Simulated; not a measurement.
# Rb2Al2F8, LDA: a self-consistent calculation at fixed positions

Program: an electronic-structure code (development build), plane waves with its own PAW datasets. The cell is strained, with displaced atoms. It was generated, and needn't be a real material.

## Input

Lengths are in Å, energies in eV and positions fractional. Keys for the starting density, mixing and convergence are left out.

```yaml
crystal:
  lattice:
    - [5.146007, 0.107129, -0.04414]
    - [0.107129, 5.001655, 0.087886]
    - [-0.054053, 0.107622, 6.169093]
  atoms:
    - { symbol: Rb, position: [0.976217, 0.497433, 0.503034] }
    - { symbol: Rb, position: [0.495027, 0.982566, 0.493037] }
    - { symbol: Al, position: [0.993518, 0.999936, 0.997472] }
    - { symbol: Al, position: [0.508497, 0.500462, 0.00582] }
    - { symbol: F, position: [0.269121, 0.206154, 0.998941] }
    - { symbol: F, position: [0.789011, 0.259685, 0.011435] }
    - { symbol: F, position: [0.719304, 0.788431, 0.02213] }
    - { symbol: F, position: [0.211076, 0.712901, 0.008102] }
    - { symbol: F, position: [0.990887, 0.007152, 0.280763] }
    - { symbol: F, position: [0.500956, 0.502076, 0.713748] }
    - { symbol: F, position: [0.001754, 0.000105, 0.736455] }
    - { symbol: F, position: [0.50059, 0.484576, 0.287719] }
kpoints:
  mp_grid: { grid: [4, 4, 3], shift: [0.0, 0.5, 0.0] }
magnetization:
  spin_polarized: false
scf:
  occupations: { method: fermi_dirac }
  lower_state_search: "off"
hamiltonian:
  pseudopotentials: { kind: paw }
  xc: lda
basis:
  ecutwfc: 420
```

## Result

- Free energy: -13735.3801 eV per cell, -1144.6150 eV per atom (its zero depends on the PAW datasets)
- Energy extrapolated to zero smearing: -13735.3801 eV per cell
- Valence electrons: 80
- k-points at the start of the run: 24
- Spin: not polarised

Electrons near each atom are the smooth valence density's integral over a sphere (radii in Å: Rb 1.40, Al 1.40, F 0.96). The spheres may overlap, only waves up to 11 Å⁻¹ are summed, and the values aren't ionic charges.

| Atom | Electrons |
|---|---|
| Rb 1 | 7.46 |
| Rb 2 | 7.46 |
| Al 3 | 6.50 |
| Al 4 | 4.39 |
| F 5 | 6.78 |
| F 6 | 6.85 |
| F 7 | 6.80 |
| F 8 | 6.81 |
| F 9 | 6.77 |
| F 10 | 6.73 |
| F 11 | 6.81 |
| F 12 | 6.76 |

Long-wave Fourier components of the smooth valence density, as its integral over the cell times exp(-iG·r), in electrons:

| h k l | d, Å | Re | Im |
|---|---|---|---|
| 0 0 1 | 6.165 | 10.9 | -1.83 |
| 1 0 0 | 5.142 | 1.11 | 1.16 |
| 0 1 0 | 4.996 | 1.48 | -0.36 |
| 1 0 -1 | 3.985 | 0.92 | -1.28 |
| 0 1 1 | 3.951 | 2.37 | -0.85 |
| 1 0 1 | 3.913 | 3.66 | -0.37 |
| 0 1 -1 | 3.816 | 2.68 | -0.16 |
| 1 1 0 | 3.662 | 14.5 | -0.84 |
| 1 -1 0 | 3.509 | 14.3 | 0.94 |
| 1 1 1 | 3.167 | 5.62 | 1.84 |
| 1 1 -1 | 3.131 | 3.90 | 1.19 |
| 1 -1 -1 | 3.100 | 4.08 | 1.15 |
| 0 0 2 | 3.083 | 10.7 | -1.34 |
| 1 -1 1 | 3.002 | 4.63 | 1.62 |

This state isn't known to be the ground state.
